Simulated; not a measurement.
# InSe, a composed functional: a self-consistent calculation at fixed positions

Program: an electronic-structure code (development build), plane waves with its own PAW datasets. The cell is a known structure type with other elements put in, then strained and with its atoms displaced. It was generated, and needn't be a real material.

## Input

Lengths are in Å, energies in eV and positions fractional. Keys for the starting density, mixing and convergence are left out.

```yaml
crystal:
  lattice:
    - [0.016478, 2.749091, 2.732955]
    - [2.696653, 0.00395, 2.745483]
    - [2.643732, 2.708698, 0.05687]
  atoms:
    - { symbol: In, position: [0.061422, 0.97853, 0.959486] }
    - { symbol: Se, position: [0.509897, 0.50854, 0.56096] }
kpoints:
  mp_grid: { grid: [4, 4, 4], shift: [0, 0, 0] }
magnetization:
  spin_polarized: false
scf:
  occupations: { method: fermi_dirac, width: 0.0844 }
hamiltonian:
  pseudopotentials: { kind: paw }
  xc:
    exchange: hjs_pbesol
    correlation: pbesol
    exx: { coeff: 0.177, omega: 0.295 }
basis:
  ecutwfc: 420
```

## Result

The hybrid ran on the mesh above. Its free energy and density were then corrected to a 6×6×6 mesh, by adding the change that a PBEsol run showed between the two meshes.

- Free energy: -10976.0432 eV per cell, -5488.0216 eV per atom (its zero depends on the PAW datasets)
- Valence electrons: 29
- k-points at the start of the run: 36
- Spin: not polarised

Electrons near each atom are the smooth valence density's integral over a sphere (radii in Å: In 1.40, Se 1.40). The spheres may overlap, only waves up to 11 Å⁻¹ are summed, and the values aren't ionic charges.

| Atom | Electrons |
|---|---|
| In 1 | 11.73 |
| Se 2 | 15.37 |

Long-wave Fourier components of the smooth valence density, as its integral over the cell times exp(-iG·r), in electrons:

| h k l | d, Å | Re | Im |
|---|---|---|---|
| 1 1 1 | 3.146 | -2.00 | 5.38 |
| 0 1 0 | 3.141 | -3.43 | 1.66 |
| 1 0 0 | 3.120 | -3.92 | -2.23 |
| 0 0 1 | 3.059 | -2.79 | 6.04 |
| 1 0 1 | 2.727 | 16.1 | -5.32 |
| 1 1 0 | 2.710 | 16.8 | -2.88 |
| 0 1 1 | 2.661 | 15.3 | -1.73 |
| 2 1 1 | 1.938 | 10.6 | -5.69 |
| 1 2 1 | 1.924 | 10.8 | -3.29 |
| 1 -1 0 | 1.918 | 11.3 | -2.28 |
| 0 1 -1 | 1.906 | 11.4 | 1.85 |
| 1 1 2 | 1.891 | 8.85 | -4.52 |
| 1 0 -1 | 1.875 | 10.3 | -0.29 |
| 2 2 1 | 1.649 | -1.77 | 2.84 |

This state isn't known to be the ground state.
